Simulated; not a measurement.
# Pr2Ge3Zn6, PBE: a self-consistent calculation at fixed positions

Program: an electronic-structure code (development build), plane waves with its own PAW datasets. The cell is strained, with displaced atoms. It was generated, and needn't be a real material.

## Input

Lengths are in Å, energies in eV and positions fractional. Keys for the starting density, mixing and convergence are left out.

```yaml
crystal:
  lattice:
    - [7.772739, 0.107069, -0.009195]
    - [-3.793645, 6.69921, 0.012413]
    - [-0.004923, 0.004832, 4.165175]
  atoms:
    - { symbol: Pr, position: [0.325187, 0.647012, 0.989911] }
    - { symbol: Pr, position: [0.668968, 0.33731, 0.982103] }
    - { symbol: Ge, position: [0.383057, 0.016789, 0.519329] }
    - { symbol: Ge, position: [0.617309, 0.615955, 0.49187] }
    - { symbol: Ge, position: [0.01036, 0.377303, 0.499227] }
    - { symbol: Zn, position: [0.707782, 0.98717, 0.503376] }
    - { symbol: Zn, position: [0.295768, 0.280723, 0.513676] }
    - { symbol: Zn, position: [0.01094, 0.718779, 0.501113] }
    - { symbol: Zn, position: [0.193939, 0.011336, 0.015947] }
    - { symbol: Zn, position: [0.793376, 0.804489, 0.000291] }
    - { symbol: Zn, position: [0.008854, 0.198339, 0.008946] }
kpoints:
  mp_grid: { grid: [3, 3, 4], shift: [0.0, 0.0, 0.5] }
magnetization:
  spin_polarized: false
scf:
  occupations: { method: fermi_dirac }
  lower_state_search: "off"
hamiltonian:
  pseudopotentials: { kind: paw }
  xc: pbe
basis:
  ecutwfc: 420
```

## Result

- Free energy: -46671.3164 eV per cell, -4242.8469 eV per atom (its zero depends on the PAW datasets)
- Energy extrapolated to zero smearing: -46670.8120 eV per cell
- Valence electrons: 140
- k-points at the start of the run: 18
- Spin: not polarised

Electrons near each atom are the smooth valence density's integral over a sphere (radii in Å: Pr 1.40, Ge 1.40, Zn 1.40). The spheres may overlap, only waves up to 11 Å⁻¹ are summed, and the values aren't ionic charges.

| Atom | Electrons |
|---|---|
| Pr 1 | 10.42 |
| Pr 2 | 10.39 |
| Ge 3 | 13.13 |
| Ge 4 | 13.12 |
| Ge 5 | 13.11 |
| Zn 6 | 11.18 |
| Zn 7 | 11.32 |
| Zn 8 | 11.15 |
| Zn 9 | 11.40 |
| Zn 10 | 11.36 |
| Zn 11 | 11.43 |

Long-wave Fourier components of the smooth valence density, as the integral over the cell of the density times exp(-iG·r), in electrons:

| h k l | d, Å | Re | Im |
|---|---|---|---|
| 1 0 0 | 6.816 | 6.46 | -2.04 |
| 0 1 0 | 6.751 | 6.89 | -2.31 |
| 1 -1 0 | 6.656 | 11.5 | 0.27 |
| 0 0 1 | 4.165 | -17.8 | 1.75 |
| 1 1 0 | 3.942 | -16.6 | -13.7 |
| 2 -1 0 | 3.885 | -15.9 | 16.3 |
| 1 -2 0 | 3.849 | -9.54 | -16.1 |
| 1 0 -1 | 3.556 | 8.66 | 3.03 |
| 1 0 1 | 3.553 | 9.92 | -1.46 |
| 0 1 1 | 3.549 | 7.83 | -0.38 |
| 0 1 -1 | 3.541 | 5.97 | -0.36 |
| 1 -1 -1 | 3.536 | 7.71 | 3.61 |
| 1 -1 1 | 3.526 | 9.43 | 0.02 |
| 2 0 0 | 3.408 | -6.95 | -4.71 |

This state isn't known to be the ground state. Spin polarisation was switched off, and a magnetic state may lie much lower.
